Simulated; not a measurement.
# F6MnRb2Rh, r2SCAN: a self-consistent calculation at fixed positions

Program: an electronic-structure code (development build), plane waves with its own PAW datasets. The cell is a known structure type with other elements put in, then strained and with its atoms displaced. It was generated, and needn't be a real material.

## Input

Lengths are in Å, energies in eV and positions fractional. Keys for the starting density, mixing and convergence are left out.

```yaml
crystal:
  lattice:
    - [0.015945, 5.755062, 0.003606]
    - [5.721798, 0.015945, 0.001871]
    - [2.867502, 2.882863, -4.195802]
  atoms:
    - { symbol: F, position: [0.183716, 0.211824, 0.583072] }
    - { symbol: F, position: [0.738721, 0.798366, 0.448109] }
    - { symbol: Mn, position: [0.986265, 0.990096, 0.011846] }
    - { symbol: Rb, position: [0.752258, 0.246677, 0.517586] }
    - { symbol: Rb, position: [0.241432, 0.752853, 0.485829] }
    - { symbol: F, position: [0.225002, 0.222443, 0.996528] }
    - { symbol: F, position: [0.255332, 0.771799, 0.975026] }
    - { symbol: F, position: [0.752098, 0.780712, 0.008664] }
    - { symbol: F, position: [0.809249, 0.237586, 0.979998] }
    - { symbol: Rh, position: [0.518732, 0.504423, 0.985084] }
kpoints:
  mp_grid: { grid: [4, 4, 4], shift: [0.0, 0.0, 0.5] }
magnetization:
  spin_polarized: false
scf:
  occupations: { method: gaussian, width: 0.0131 }
  lower_state_search: "off"
hamiltonian:
  pseudopotentials: { kind: paw }
  xc: r2scan
basis:
  ecutwfc: 500
```

## Result

- Free energy: -21736.7823 eV per cell, -2173.6782 eV per atom (its zero depends on the PAW datasets)
- Energy extrapolated to zero smearing: -21736.7814 eV per cell
- Valence electrons: 92
- k-points at the start of the run: 32
- Spin: not polarised

Electrons near each atom are the smooth valence density's integral over a sphere (radii in Å: F 0.96, Mn 1.40, Rb 1.40, Rh 1.40). The spheres may overlap, only waves up to 11 Å⁻¹ are summed, and the values aren't ionic charges.

| Atom | Electrons |
|---|---|
| F 1 | 6.79 |
| F 2 | 6.78 |
| Mn 3 | 16.54 |
| Rb 4 | 7.50 |
| Rb 5 | 7.50 |
| F 6 | 6.78 |
| F 7 | 6.75 |
| F 8 | 6.80 |
| F 9 | 6.83 |
| Rh 10 | 15.90 |

Long-wave Fourier components of the smooth valence density, as its integral over the cell times exp(-iG·r), in electrons:

| h k l | d, Å | Re | Im |
|---|---|---|---|
| 1 0 0 | 4.750 | 4.49 | 2.84 |
| 1 0 1 | 4.744 | 4.08 | 0.87 |
| 0 1 0 | 4.730 | 6.06 | 0.95 |
| 0 1 1 | 4.727 | 5.62 | -1.26 |
| 0 0 1 | 4.199 | 26.9 | 3.14 |
| 1 1 1 | 4.069 | 26.3 | -0.18 |
| 1 -1 0 | 4.046 | 25.9 | 5.31 |
| 1 1 0 | 2.924 | 18.9 | -5.07 |
| 1 1 2 | 2.920 | 19.0 | 0.52 |
| 1 -1 -1 | 2.914 | 19.5 | -0.14 |
| 1 -1 1 | 2.913 | 19.7 | -1.05 |
| 2 0 1 | 2.877 | 17.8 | 5.11 |
| 0 2 1 | 2.861 | 18.4 | -1.38 |
| 1 0 -1 | 2.518 | -2.71 | 1.05 |

This state isn't known to be the ground state.
